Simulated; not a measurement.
# La2Se4W2O2, r2SCAN: a self-consistent calculation at fixed positions

Program: an electronic-structure code (development build), plane waves with its own PAW datasets. The cell is a known structure type with other elements put in, then strained and with its atoms displaced. It was generated, and needn't be a real material.

## Input

Lengths are in Å, energies in eV and positions fractional. Keys for the starting density, mixing and convergence are left out.

```yaml
crystal:
  lattice:
    - [0.021957, 4.031723, 0.003335]
    - [6.020926, -1.982771, 0.053321]
    - [-0.05014, -0.007082, -8.594563]
  atoms:
    - { symbol: La, position: [0.219723, 0.414237, 0.806557] }
    - { symbol: La, position: [0.784575, 0.503396, 0.192075] }
    - { symbol: Se, position: [0.952166, 0.918163, 0.769815] }
    - { symbol: Se, position: [0.997361, 0.071083, 0.194339] }
    - { symbol: Se, position: [0.592976, 0.297546, 0.522766] }
    - { symbol: Se, position: [0.363991, 0.730406, 0.476179] }
    - { symbol: W, position: [0.48508, 0.007146, 0.008336] }
    - { symbol: W, position: [0.003257, 0.978979, 0.489965] }
    - { symbol: O, position: [0.736347, 0.390279, 0.924567] }
    - { symbol: O, position: [0.347044, 0.687326, 0.066787] }
kpoints:
  mp_grid: { grid: [5, 3, 2], shift: [0.0, 0.0, 0.0] }
magnetization:
  spin_polarized: false
scf:
  occupations: { method: cold, width: 0.0631 }
  lower_state_search: "off"
hamiltonian:
  pseudopotentials: { kind: paw }
  xc: r2scan
basis:
  ecutwfc: 500
```

## Result

- Free energy: -56382.2365 eV per cell, -5638.2236 eV per atom (its zero depends on the PAW datasets)
- Energy extrapolated to zero smearing: -56382.2356 eV per cell
- Valence electrons: 126
- k-points at the start of the run: 16
- Spin: not polarised

Electrons near each atom are the smooth valence density's integral over a sphere (radii in Å: La 1.40, Se 1.40, W 1.40, O 0.95). The spheres may overlap, only waves up to 11 Å⁻¹ are summed, and the values aren't ionic charges.

| Atom | Electrons |
|---|---|
| La 1 | 8.27 |
| La 2 | 8.15 |
| Se 3 | 15.18 |
| Se 4 | 15.25 |
| Se 5 | 15.13 |
| Se 6 | 15.20 |
| W 7 | 12.27 |
| W 8 | 12.38 |
| O 9 | 5.76 |
| O 10 | 5.69 |

Long-wave Fourier components of the smooth valence density, as its integral over the cell times exp(-iG·r), in electrons:

| h k l | d, Å | Re | Im |
|---|---|---|---|
| 0 0 1 | 8.594 | -5.84 | -0.42 |
| 0 1 0 | 6.031 | 21.0 | -0.06 |
| 0 1 -1 | 4.972 | 2.08 | -1.81 |
| 0 1 1 | 4.902 | 0.11 | -4.74 |
| 0 0 2 | 4.297 | 19.2 | -4.52 |
| 1 0 0 | 3.836 | 4.71 | 1.22 |
| 1 -1 0 | 3.811 | 6.63 | -2.66 |
| 0 1 -2 | 3.525 | 1.36 | 7.37 |
| 1 0 -1 | 3.511 | 4.28 | 2.37 |
| 1 0 1 | 3.495 | 3.73 | 3.66 |
| 1 -1 1 | 3.488 | -0.22 | 8.87 |
| 1 -1 -1 | 3.480 | -9.90 | -0.29 |
| 0 1 2 | 3.475 | -7.02 | -2.43 |
| 0 2 0 | 3.016 | 10.9 | 10.2 |

This state isn't known to be the ground state.
